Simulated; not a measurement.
# Br4Be2, PBE: a self-consistent calculation at fixed positions

Program: an electronic-structure code (development build), plane waves with its own PAW datasets. The cell is a crystal's, with a point defect. It was generated, and needn't be a real material.

## Input

Lengths are in Å, energies in eV and positions fractional. Keys for the starting density, mixing and convergence are left out.

```yaml
crystal:
  lattice:
    - [0.124798, -0.012177, 5.580386]
    - [5.609103, 0.168799, 0.125383]
    - [2.899843, 5.132462, -2.73893]
  atoms:
    - { symbol: Br, position: [0.117803, 0.131922, 0.259954] }
    - { symbol: Br, position: [0.917911, 0.907928, 0.787313] }
    - { symbol: Br, position: [0.373684, 0.338625, 0.771727] }
    - { symbol: Be, position: [0.579003, 0.68886, 0.216873] }
    - { symbol: Be, position: [0.23068, 0.018269, 0.00847] }
    - { symbol: Br, position: [0.738043, 0.003543, 0.995219] }
kpoints:
  mp_grid: { grid: [4, 4, 4], shift: [0.0, 0.0, 0.5] }
magnetization:
  spin_polarized: false
scf:
  occupations: { method: fermi_dirac, width: 0.0562 }
  lower_state_search: "off"
hamiltonian:
  pseudopotentials: { kind: paw }
  xc: pbe
basis:
  ecutwfc: 420
```

## Result

- Free energy: -11310.9249 eV per cell, -1885.1541 eV per atom (its zero depends on the PAW datasets)
- Energy extrapolated to zero smearing: -11310.9163 eV per cell
- Valence electrons: 32
- k-points at the start of the run: 32
- Spin: not polarised

Electrons near each atom are the smooth valence density's integral over a sphere (radii in Å: Br 1.40, Be 1.31). The spheres may overlap, only waves up to 11 Å⁻¹ are summed, and the values aren't ionic charges.

| Atom | Electrons |
|---|---|
| Br 1 | 6.18 |
| Br 2 | 6.33 |
| Br 3 | 6.37 |
| Be 4 | 1.55 |
| Be 5 | 2.24 |
| Br 6 | 6.76 |

Long-wave Fourier components of the smooth valence density, as its integral over the cell times exp(-iG·r), in electrons:

| h k l | d, Å | Re | Im |
|---|---|---|---|
| 0 0 1 | 5.035 | 8.00 | 3.63 |
| 0 1 1 | 5.025 | 5.24 | -1.21 |
| 1 0 -1 | 4.892 | 1.94 | 5.99 |
| 1 0 0 | 4.865 | 3.18 | -0.56 |
| 0 1 0 | 4.769 | 10.5 | -4.20 |
| 1 1 0 | 4.042 | 0.62 | 5.83 |
| 1 -1 -1 | 3.864 | -0.96 | -0.12 |
| 1 1 1 | 3.215 | -9.67 | 4.28 |
| 1 -1 -2 | 3.138 | -9.33 | 0.04 |
| 1 1 -1 | 3.093 | 9.07 | 2.63 |
| 1 -1 0 | 2.998 | 8.35 | 2.34 |
| 0 1 2 | 2.960 | 1.05 | 3.49 |
| 1 0 -2 | 2.884 | -2.06 | 3.47 |
| 1 0 1 | 2.868 | -1.34 | 1.19 |

This state isn't known to be the ground state.
